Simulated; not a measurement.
# B2Ir3Er, a composed functional: a self-consistent calculation at fixed positions

Program: an electronic-structure code (development build), plane waves with its own PAW datasets. The cell matches entry 1510668 of the Crystallography Open Database, at 0.979 times its volume per atom.

## Input

Lengths are in Å, energies in eV and positions fractional. Keys for the starting density, mixing and convergence are left out.

```yaml
crystal:
  lattice:
    - [5.371592, 0.0, 0.0]
    - [2.685796, -4.657068, 0.0]
    - [0.064491, 0.0, -3.078879]
  atoms:
    - { symbol: B, position: [0.333, 0.334, 0.0] }
    - { symbol: B, position: [0.667, 0.666, 0.0] }
    - { symbol: Ir, position: [0.5, 0.5, 0.5] }
    - { symbol: Ir, position: [0.0, 0.5, 0.5] }
    - { symbol: Ir, position: [0.5, 0.0, 0.5] }
    - { symbol: Er, position: [0.0, 0.0, 0.0] }
kpoints:
  mp_grid: { grid: [4, 4, 6], shift: [0.0, 0.5, 0.5] }
magnetization:
  spin_polarized: false
scf:
  occupations: { method: fermi_dirac, width: 0.0167 }
  lower_state_search: "off"
hamiltonian:
  pseudopotentials: { kind: paw }
  xc:
    exchange: { pbe: { weight: 1.0, kappa: 1.152, mu: 0.1571 } }
    correlation: pbe
basis:
  ecutwfc: 420
```

## Result

- Free energy: -47846.4917 eV per cell, -7974.4153 eV per atom (its zero depends on the PAW datasets)
- Energy extrapolated to zero smearing: -47846.4710 eV per cell
- Valence electrons: 79
- k-points at the start of the run: 30
- Spin: not polarised

Electrons near each atom are the smooth valence density's integral over a sphere (radii in Å: B 1.15, Ir 1.40, Er 1.40). The spheres may overlap, only waves up to 11 Å⁻¹ are summed, and the values aren't ionic charges.

| Atom | Electrons |
|---|---|
| B 1 | 3.29 |
| B 2 | 3.29 |
| Ir 3 | 16.46 |
| Ir 4 | 16.46 |
| Ir 5 | 16.44 |
| Er 6 | 20.13 |

Long-wave Fourier components of the smooth valence density, as its integral over the cell times exp(-iG·r), in electrons:

| h k l | d, Å | Re | Im |
|---|---|---|---|
| 0 1 0 | 4.657 | 2.49 | 0.00 |
| 1 0 0 | 4.652 | 2.52 | 0.00 |
| 1 1 0 | 4.652 | 2.52 | 0.00 |
| 0 0 1 | 3.079 | -12.9 | 0.00 |
| 1 2 0 | 2.688 | 6.64 | 0.00 |
| 1 -1 0 | 2.688 | 6.64 | 0.00 |
| 2 1 0 | 2.685 | 6.64 | 0.00 |
| 1 0 1 | 2.589 | 20.5 | 0.00 |
| 1 1 1 | 2.589 | 20.5 | 0.00 |
| 0 1 1 | 2.568 | 20.3 | 0.00 |
| 0 1 -1 | 2.568 | 20.3 | 0.00 |
| 1 0 -1 | 2.546 | 20.1 | 0.00 |
| 1 1 -1 | 2.546 | 20.1 | 0.00 |
| 0 2 0 | 2.329 | 32.9 | 0.00 |

This state isn't known to be the ground state.
